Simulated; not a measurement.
# Cu2TmGe2, r2SCAN: a self-consistent calculation at fixed positions

Program: an electronic-structure code (development build), plane waves with its own PAW datasets. The cell is strained, with displaced atoms. It was generated, and needn't be a real material.

## Input

Lengths are in Å, energies in eV and positions fractional. Keys for the starting density, mixing and convergence are left out.

```yaml
crystal:
  lattice:
    - [0.011181, 4.115168, 0.032772]
    - [4.047883, 0.011181, 0.003957]
    - [2.024413, 2.020775, -5.253066]
  atoms:
    - { symbol: Cu, position: [0.37263, 0.437331, 0.247033], spin: 1.0 }
    - { symbol: Cu, position: [0.647081, 0.617413, 0.73358], spin: 1.0 }
    - { symbol: Tm, position: [0.980057, 0.977476, 0.992924], spin: 2.0 }
    - { symbol: Ge, position: [0.714806, 0.249529, 0.52157], spin: 0.0 }
    - { symbol: Ge, position: [0.230062, 0.777295, 0.499254], spin: 0.0 }
kpoints:
  mp_grid: { grid: [5, 5, 4], shift: [0.0, 0.0, 0.0] }
magnetization:
  spin_polarized: true
scf:
  occupations: { method: fermi_dirac }
hamiltonian:
  pseudopotentials: { kind: paw }
  xc: r2scan
basis:
  ecutwfc: 500
```

## Result

- Free energy: -34792.2698 eV per cell, -6958.4540 eV per atom (its zero depends on the PAW datasets)
- Energy extrapolated to zero smearing: -34792.2095 eV per cell
- Valence electrons: 89
- k-points at the start of the run: 51
- Spin: collinear
- Total spin moment of the cell: about 1.5 μB

Electrons near each atom are the smooth valence density's integral over a sphere (radii in Å: Cu 1.40, Tm 1.40, Ge 1.40). The spheres may overlap, only waves up to 11 Å⁻¹ are summed, and the values aren't ionic charges. The spin moments are the program's own, from other spheres that don't overlap.

| Atom | Electrons | Spin moment, μB |
|---|---|---|
| Cu 1 | 18.77 | 0.00 |
| Cu 2 | 18.97 | 0.00 |
| Tm 3 | 20.70 | 1.55 |
| Ge 4 | 13.20 | 0.00 |
| Ge 5 | 13.16 | 0.00 |

Long-wave Fourier components of the smooth valence density, as the integral over the cell of the density times exp(-iG·r), in electrons:

| h k l | d, Å | Re | Im |
|---|---|---|---|
| 0 0 1 | 5.271 | -5.88 | 2.38 |
| 1 0 0 | 3.854 | -4.33 | 3.34 |
| 1 0 1 | 3.812 | -6.53 | 2.97 |
| 0 1 0 | 3.781 | -7.28 | 6.96 |
| 0 1 1 | 3.776 | 1.05 | 5.11 |
| 1 1 1 | 2.893 | 23.4 | -0.61 |
| 1 -1 0 | 2.878 | 24.1 | -2.09 |
| 1 0 -1 | 2.693 | 38.3 | -1.01 |
| 0 1 -1 | 2.656 | 26.9 | -2.17 |
| 1 0 2 | 2.651 | 35.4 | 4.33 |
| 0 1 2 | 2.651 | 37.5 | 2.31 |
| 0 0 2 | 2.635 | 4.85 | -4.33 |
| 1 1 0 | 2.550 | 34.6 | 4.37 |
| 1 -1 -1 | 2.536 | 21.7 | 4.24 |

This state isn't known to be the ground state. An open f shell has many self-consistent states, and a run often ends in a higher one.
